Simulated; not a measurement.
# Os3Ga3Mg3, PBE: a self-consistent calculation at fixed positions

Program: an electronic-structure code (development build), plane waves with its own PAW datasets. The cell is a known structure type with other elements put in, then strained and with its atoms displaced. It was generated, and needn't be a real material.

## Input

Lengths are in Å, energies in eV and positions fractional. Keys for the starting density, mixing and convergence are left out.

```yaml
crystal:
  lattice:
    - [7.26589, 0.060022, -0.134411]
    - [-3.580965, 6.326895, 0.071912]
    - [-0.061545, 0.002488, 3.269579]
  atoms:
    - { symbol: Os, position: [0.998629, 0.998796, 0.952547] }
    - { symbol: Os, position: [0.332701, 0.655574, 0.491895] }
    - { symbol: Os, position: [0.673171, 0.340472, 0.475773] }
    - { symbol: Ga, position: [0.280028, 0.997849, 0.481075] }
    - { symbol: Ga, position: [0.735637, 0.716272, 0.473453] }
    - { symbol: Ga, position: [0.999409, 0.27589, 0.518333] }
    - { symbol: Mg, position: [0.606328, 0.977451, 0.993283] }
    - { symbol: Mg, position: [0.382721, 0.394952, 0.977178] }
    - { symbol: Mg, position: [0.993911, 0.629623, 0.980904] }
kpoints:
  mp_grid: { grid: [3, 3, 6], shift: [0.0, 0.0, 0.5] }
magnetization:
  spin_polarized: false
scf:
  occupations: { method: fermi_dirac }
  lower_state_search: "off"
hamiltonian:
  pseudopotentials: { kind: paw }
  xc: pbe
basis:
  ecutwfc: 420
```

## Result

- Free energy: -51272.9641 eV per cell, -5696.9960 eV per atom (its zero depends on the PAW datasets)
- Energy extrapolated to zero smearing: -51272.8643 eV per cell
- Valence electrons: 117
- k-points at the start of the run: 27
- Spin: not polarised

Electrons near each atom are the smooth valence density's integral over a sphere (radii in Å: Os 1.40, Ga 1.40, Mg 1.40). The spheres may overlap, only waves up to 11 Å⁻¹ are summed, and the values aren't ionic charges.

| Atom | Electrons |
|---|---|
| Os 1 | 15.00 |
| Os 2 | 14.77 |
| Os 3 | 14.73 |
| Ga 4 | 12.13 |
| Ga 5 | 12.28 |
| Ga 6 | 12.24 |
| Mg 7 | 9.13 |
| Mg 8 | 9.22 |
| Mg 9 | 9.21 |

Long-wave Fourier components of the smooth valence density, as its integral over the cell times exp(-iG·r), in electrons:

| h k l | d, Å | Re | Im |
|---|---|---|---|
| 0 1 0 | 6.356 | 1.58 | 2.30 |
| 1 0 0 | 6.351 | 4.28 | 0.44 |
| 1 -1 0 | 6.261 | 5.04 | -0.50 |
| 1 1 0 | 3.686 | 8.94 | -5.81 |
| 1 -2 0 | 3.634 | 5.86 | -5.22 |
| 2 -1 0 | 3.631 | 12.4 | 3.36 |
| 0 0 1 | 3.268 | -16.3 | 1.61 |
| 0 2 0 | 3.178 | 2.35 | 1.21 |
| 2 0 0 | 3.175 | 0.39 | 3.18 |
| 2 -2 0 | 3.131 | -3.61 | 0.10 |
| 1 0 -1 | 2.944 | 5.24 | -4.91 |
| 1 -1 -1 | 2.937 | 11.5 | -1.31 |
| 0 1 1 | 2.909 | 10.8 | 3.54 |
| 0 1 -1 | 2.904 | 7.47 | 0.34 |

This state isn't known to be the ground state.
